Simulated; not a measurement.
# Pb6Tb2, r2SCAN: a self-consistent calculation at fixed positions

Program: an electronic-structure code (development build), plane waves with its own PAW datasets. The cell matches entry 1538899 of the Crystallography Open Database, at 1.013 times its volume per atom.

## Input

Lengths are in Å, energies in eV and positions fractional. Keys for the starting density, mixing and convergence are left out.

```yaml
crystal:
  lattice:
    - [9.66123702, 0.0, 0.0]
    - [0.0, 4.83061851, 0.0]
    - [0.0, 0.0, 4.83061851]
  atoms:
    - { symbol: Pb, position: [0.0, 0.5, 0.5], spin: 0.0 }
    - { symbol: Pb, position: [0.5, 0.5, 0.5], spin: 0.0 }
    - { symbol: Pb, position: [0.25, 0.0, 0.5], spin: 0.0 }
    - { symbol: Pb, position: [0.75, 0.0, 0.5], spin: 0.0 }
    - { symbol: Pb, position: [0.25, 0.5, 0.0], spin: 0.0 }
    - { symbol: Pb, position: [0.75, 0.5, 0.0], spin: 0.0 }
    - { symbol: Tb, position: [0.0, 0.0, 0.0], spin: 6.0 }
    - { symbol: Tb, position: [0.5, 0.0, 0.0], spin: -6.0 }
kpoints:
  mp_grid: { grid: [2, 4, 4], shift: [0.0, 0.0, 0.0] }
magnetization:
  spin_polarized: true
scf:
  occupations: { method: fermi_dirac }
hamiltonian:
  pseudopotentials: { kind: paw }
  xc: r2scan
basis:
  ecutwfc: 500
```

## Result

- Free energy: -91442.1110 eV per cell, -11430.2639 eV per atom (its zero depends on the PAW datasets)
- Energy extrapolated to zero smearing: -91442.0103 eV per cell
- Valence electrons: 122
- k-points at the start of the run: 20 (the crystal's symmetry wasn't imposed)
- Spin: collinear
- Total spin moment of the cell: about 0.0 μB

Electrons near each atom are the smooth valence density's integral over a sphere (radii in Å: Pb 1.40, Tb 1.40). The spheres may overlap, only waves up to 11 Å⁻¹ are summed, and the values aren't ionic charges. The spin moments are the program's own, from other spheres that don't overlap.

| Atom | Electrons | Spin moment, μB |
|---|---|---|
| Pb 1 | 12.08 | -0.02 |
| Pb 2 | 12.08 | 0.02 |
| Pb 3 | 12.08 | 0.01 |
| Pb 4 | 12.08 | 0.01 |
| Pb 5 | 12.08 | -0.01 |
| Pb 6 | 12.08 | -0.01 |
| Tb 7 | 16.67 | 5.92 |
| Tb 8 | 16.67 | -5.92 |

Long-wave Fourier components of the smooth valence density, as its integral over the cell times exp(-iG·r), in electrons:

| h k l | d, Å | Re | Im |
|---|---|---|---|
| 0 0 1 | 4.831 | 8.79 | 0.00 |
| 0 1 0 | 4.831 | 8.79 | 0.00 |
| 2 0 0 | 4.831 | 8.79 | 0.00 |
| 0 1 1 | 3.416 | 8.05 | 0.00 |
| 0 1 -1 | 3.416 | 8.05 | 0.00 |
| 2 0 1 | 3.416 | 8.04 | 0.00 |
| 2 0 -1 | 3.416 | 8.04 | 0.00 |
| 2 1 0 | 3.416 | 8.04 | 0.00 |
| 2 -1 0 | 3.416 | 8.04 | 0.00 |
| 2 1 1 | 2.789 | 63.1 | 0.00 |
| 2 1 -1 | 2.789 | 63.1 | 0.00 |
| 2 -1 1 | 2.789 | 63.1 | 0.00 |
| 2 -1 -1 | 2.789 | 63.1 | 0.00 |
| 0 0 2 | 2.415 | 53.4 | 0.00 |

This state isn't known to be the ground state. An open f shell has many self-consistent states, and a run often ends in a higher one.
